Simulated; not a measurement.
# Sb2YbMg2, r2SCAN: a self-consistent calculation at fixed positions

Program: an electronic-structure code (development build), plane waves with its own PAW datasets. The cell is a slab in vacuum. It was generated, and needn't be a real material.

## Input

Lengths are in Å, energies in eV and positions fractional. Keys for the starting density, mixing and convergence are left out.

```yaml
crystal:
  lattice:
    - [4.819522, 0.0, 0.0]
    - [0.390725, -7.711128, 0.0]
    - [0.0, 0.0, 19.74212859]
  atoms:
    - { symbol: Sb, position: [0.494635, 0.30583, 0.48869952], spin: 0.0 }
    - { symbol: Sb, position: [0.838673, 0.776424, 0.56944866], spin: 0.0 }
    - { symbol: Yb, position: [0.958777, 0.007647, 0.43055134], spin: 1.0 }
    - { symbol: Mg, position: [0.404345, 0.665286, 0.49327051], spin: 0.0 }
    - { symbol: Mg, position: [0.89303, 0.398207, 0.56311241], spin: 0.0 }
kpoints:
  mp_grid: { grid: [4, 3, 1], shift: [0.0, 0.5, 0.0] }
magnetization:
  spin_polarized: true
scf:
  occupations: { method: fermi_dirac, width: 0.0788 }
hamiltonian:
  pseudopotentials: { kind: paw }
  xc: r2scan
efield:
  axis: 3
  dipole_correction: true
  amplitude: -0.182
basis:
  ecutwfc: 500
```

## Result

- Free energy: -30656.2174 eV per cell, -6131.2435 eV per atom (its zero depends on the PAW datasets)
- Energy extrapolated to zero smearing: -30656.1928 eV per cell
- Valence electrons: 74
- k-points at the start of the run: 7
- Spin: collinear, with every site's spin moment under 0.01 μB

Electrons near each atom are the smooth valence density's integral over a sphere (radii in Å: Sb 1.40, Yb 1.40, Mg 1.40). The spheres may overlap, only waves up to 11 Å⁻¹ are summed, and the values aren't ionic charges.

| Atom | Electrons |
|---|---|
| Sb 1 | 13.19 |
| Sb 2 | 13.08 |
| Yb 3 | 21.91 |
| Mg 4 | 8.82 |
| Mg 5 | 8.81 |

Long-wave Fourier components of the smooth valence density, as its integral over the cell times exp(-iG·r), in electrons:

| h k l | d, Å | Re | Im |
|---|---|---|---|
| 0 0 1 | 19.742 | -68.7 | -1.28 |
| 0 0 2 | 9.871 | 54.3 | 2.56 |
| 0 1 0 | 7.711 | 7.53 | 2.05 |
| 0 1 1 | 7.183 | -10.6 | -11.7 |
| 0 1 -1 | 7.183 | -1.08 | 9.08 |
| 0 0 3 | 6.581 | -34.6 | -3.71 |
| 0 1 2 | 6.077 | 9.39 | 17.7 |
| 0 1 -2 | 6.077 | -6.96 | -19.1 |
| 0 1 3 | 5.006 | -4.52 | -19.4 |
| 0 1 -3 | 5.006 | 14.5 | 25.4 |
| 0 0 4 | 4.936 | 14.5 | 4.51 |
| 1 0 0 | 4.813 | 13.1 | 15.4 |
| 1 0 1 | 4.676 | -14.5 | -15.2 |
| 1 0 -1 | 4.676 | -6.00 | -11.6 |

This state isn't known to be the ground state.
